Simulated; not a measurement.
# Li3Tl3AsGe, PBE: a self-consistent calculation at fixed positions

Program: an electronic-structure code (development build), plane waves with its own PAW datasets. The cell is a stack of two films. It was generated, and needn't be a real material.

## Input

Lengths are in Å, energies in eV and positions fractional. Keys for the starting density, mixing and convergence are left out.

```yaml
crystal:
  lattice:
    - [3.659151, 0.020116, -0.019671]
    - [1.811514, -3.277732, -0.005639]
    - [-0.068853, -0.016359, 12.759694]
  atoms:
    - { symbol: Li, position: [0.849243, 0.469192, 0.165945] }
    - { symbol: Li, position: [0.177437, 0.842937, 0.395929] }
    - { symbol: Li, position: [0.410129, 0.179945, 0.637738] }
    - { symbol: Tl, position: [0.211577, 0.869418, 0.058339] }
    - { symbol: Tl, position: [0.443476, 0.192007, 0.285942] }
    - { symbol: Tl, position: [0.89091, 0.560441, 0.541634] }
    - { symbol: As, position: [0.148503, 0.774243, 0.902418] }
    - { symbol: Ge, position: [0.769396, 0.361957, 0.816866] }
kpoints:
  mp_grid: { grid: [6, 6, 2], shift: [0.5, 0.5, 0.0] }
magnetization:
  spin_polarized: false
scf:
  occupations: { method: fermi_dirac }
  lower_state_search: "off"
hamiltonian:
  pseudopotentials: { kind: paw }
  xc: pbe
basis:
  ecutwfc: 420
```

## Result

- Free energy: -44092.1729 eV per cell, -5511.5216 eV per atom (its zero depends on the PAW datasets)
- Energy extrapolated to zero smearing: -44092.1277 eV per cell
- Valence electrons: 77
- k-points at the start of the run: 36
- Spin: not polarised

Electrons near each atom are the smooth valence density's integral over a sphere (radii in Å: Li 1.40, Tl 1.40, As 1.40, Ge 1.40). The spheres may overlap, only waves up to 11 Å⁻¹ are summed, and the values aren't ionic charges.

| Atom | Electrons |
|---|---|
| Li 1 | 3.27 |
| Li 2 | 3.02 |
| Li 3 | 3.21 |
| Tl 4 | 11.86 |
| Tl 5 | 11.42 |
| Tl 6 | 11.41 |
| As 7 | 14.95 |
| Ge 8 | 13.12 |

Long-wave Fourier components of the smooth valence density, as its integral over the cell times exp(-iG·r), in electrons:

| h k l | d, Å | Re | Im |
|---|---|---|---|
| 0 0 1 | 12.759 | 11.6 | 5.38 |
| 0 0 2 | 6.380 | 2.96 | 11.7 |
| 0 0 3 | 4.253 | -10.1 | 12.7 |
| 0 1 0 | 3.288 | -4.19 | 3.54 |
| 1 0 0 | 3.212 | 8.47 | -4.75 |
| 0 0 4 | 3.190 | -4.69 | -19.5 |
| 0 1 1 | 3.186 | 4.48 | -0.58 |
| 1 1 0 | 3.182 | 10.1 | -3.72 |
| 0 1 -1 | 3.182 | 9.52 | 18.5 |
| 1 0 -1 | 3.123 | 13.5 | -19.8 |
| 1 0 1 | 3.107 | -5.05 | -0.92 |
| 1 1 -1 | 3.094 | 16.8 | -13.0 |
| 1 1 1 | 3.082 | 28.6 | 7.52 |
| 0 1 2 | 2.925 | 1.56 | 20.0 |

This state isn't known to be the ground state.
